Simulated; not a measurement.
# Ni2GaNb, LDA: a self-consistent calculation at fixed positions

Program: an electronic-structure code (development build), plane waves with its own PAW datasets. The cell is a known structure type with other elements put in, then strained and with its atoms displaced. It was generated, and needn't be a real material.

## Input

Lengths are in Å, energies in eV and positions fractional. Keys for the starting density, mixing and convergence are left out.

```yaml
crystal:
  lattice:
    - [0.006473, 2.879545, 2.867759]
    - [2.908075, -0.005741, 2.879974]
    - [2.923129, 2.906813, -0.020795]
  atoms:
    - { symbol: Ni, position: [0.328122, 0.237661, 0.205772] }
    - { symbol: Ni, position: [0.755674, 0.708885, 0.731254] }
    - { symbol: Ga, position: [0.024658, 0.041921, 0.953165] }
    - { symbol: Nb, position: [0.508969, 0.515613, 0.440972] }
kpoints:
  mp_grid: { grid: [5, 5, 5], shift: [0.5, 0.0, 0.5] }
magnetization:
  spin_polarized: false
scf:
  occupations: { method: fermi_dirac }
  lower_state_search: "off"
hamiltonian:
  pseudopotentials: { kind: paw }
  xc: lda
basis:
  ecutwfc: 420
```

## Result

- Free energy: -19697.4122 eV per cell, -4924.3531 eV per atom (its zero depends on the PAW datasets)
- Energy extrapolated to zero smearing: -19697.3740 eV per cell
- Valence electrons: 62
- k-points at the start of the run: 63
- Spin: not polarised

Electrons near each atom are the smooth valence density's integral over a sphere (radii in Å: Ni 1.38, Ga 1.40, Nb 1.40). The spheres may overlap, only waves up to 11 Å⁻¹ are summed, and the values aren't ionic charges.

| Atom | Electrons |
|---|---|
| Ni 1 | 18.31 |
| Ni 2 | 18.32 |
| Ga 3 | 12.70 |
| Nb 4 | 11.72 |

Long-wave Fourier components of the smooth valence density, as the integral over the cell of the density times exp(-iG·r), in electrons:

| h k l | d, Å | Re | Im |
|---|---|---|---|
| 0 0 1 | 3.370 | 4.40 | 0.48 |
| 0 1 0 | 3.347 | -0.82 | -2.20 |
| 1 1 1 | 3.338 | 8.90 | -2.15 |
| 1 0 0 | 3.328 | -4.30 | 0.62 |
| 0 1 1 | 2.912 | -9.84 | -7.61 |
| 1 0 1 | 2.896 | -11.5 | 5.06 |
| 1 1 0 | 2.884 | -10.8 | -2.22 |
| 1 1 2 | 2.061 | 30.4 | 9.59 |
| 0 1 -1 | 2.055 | 30.5 | -6.09 |
| 1 0 -1 | 2.052 | 28.1 | -13.7 |
| 1 2 1 | 2.046 | 29.7 | 3.18 |
| 1 -1 0 | 2.046 | 30.0 | -7.92 |
| 2 1 1 | 2.032 | 29.1 | -4.37 |
| 0 1 2 | 1.760 | 2.56 | -0.37 |

This state isn't known to be the ground state. Spin polarisation was switched off, and a magnetic state may lie much lower.
